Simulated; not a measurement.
# N4Ce2Sr2, PBE: a self-consistent calculation at fixed positions

Program: an electronic-structure code (development build), plane waves with its own PAW datasets. The cell matches entry 1532026 of the Crystallography Open Database, at 0.960 times its volume per atom.

## Input

Lengths are in Å, energies in eV and positions fractional. Keys for the starting density, mixing and convergence are left out.

```yaml
crystal:
  lattice:
    - [0.0, 2.06304909, 11.81174138]
    - [-1.78665908, -1.03153441, 11.81174138]
    - [1.78665908, -1.03153441, 11.81174138]
  atoms:
    - { symbol: "N", position: [0.11805, 0.11805, 0.11805] }
    - { symbol: "N", position: [0.61805, 0.61805, 0.61805] }
    - { symbol: "N", position: [0.38195, 0.38195, 0.38195] }
    - { symbol: "N", position: [0.88195, 0.88195, 0.88195] }
    - { symbol: Ce, position: [0.25, 0.25, 0.25] }
    - { symbol: Ce, position: [0.75, 0.75, 0.75] }
    - { symbol: Sr, position: [0.0, 0.0, 0.0] }
    - { symbol: Sr, position: [0.5, 0.5, 0.5] }
kpoints:
  mp_grid: { grid: [6, 6, 6], shift: [0.5, 0.5, 0.5] }
magnetization:
  spin_polarized: false
scf:
  occupations: { method: gaussian, width: 0.0407 }
hamiltonian:
  pseudopotentials: { kind: paw }
  xc: pbe
basis:
  ecutwfc: 420
```

## Result

- Free energy: -21784.8122 eV per cell, -2723.1015 eV per atom (its zero depends on the PAW datasets)
- Energy extrapolated to zero smearing: -21784.8122 eV per cell
- Valence electrons: 64
- k-points at the start of the run: 28
- Spin: not polarised

Electrons near each atom are the smooth valence density's integral over a sphere (radii in Å: N 1.02, Ce 1.40, Sr 1.40). The spheres may overlap, only waves up to 11 Å⁻¹ are summed, and the values aren't ionic charges.

| Atom | Electrons |
|---|---|
| N 1 | 4.81 |
| N 2 | 4.81 |
| N 3 | 4.81 |
| N 4 | 4.81 |
| Ce 5 | 9.55 |
| Ce 6 | 9.55 |
| Sr 7 | 8.19 |
| Sr 8 | 8.19 |

Long-wave Fourier components of the smooth valence density, as its integral over the cell times exp(-iG·r), in electrons:

| h k l | d, Å | Re | Im |
|---|---|---|---|
| 2 2 2 | 5.906 | -7.45 | 0.00 |
| 0 1 1 | 3.048 | 1.47 | 0.00 |
| 1 0 1 | 3.048 | 1.47 | 0.00 |
| 1 1 0 | 3.048 | 1.47 | 0.00 |
| 4 4 4 | 2.953 | 5.93 | 0.00 |
| 1 2 1 | 2.921 | 4.23 | 0.00 |
| 2 1 1 | 2.921 | 4.23 | 0.00 |
| 1 1 2 | 2.921 | 4.23 | 0.00 |
| 3 3 2 | 2.537 | 25.3 | 0.00 |
| 2 3 3 | 2.537 | 25.3 | 0.00 |
| 3 2 3 | 2.537 | 25.3 | 0.00 |
| 3 4 3 | 2.331 | 5.69 | 0.00 |
| 4 3 3 | 2.331 | 5.69 | 0.00 |
| 3 3 4 | 2.331 | 5.69 | 0.00 |

This state isn't known to be the ground state.
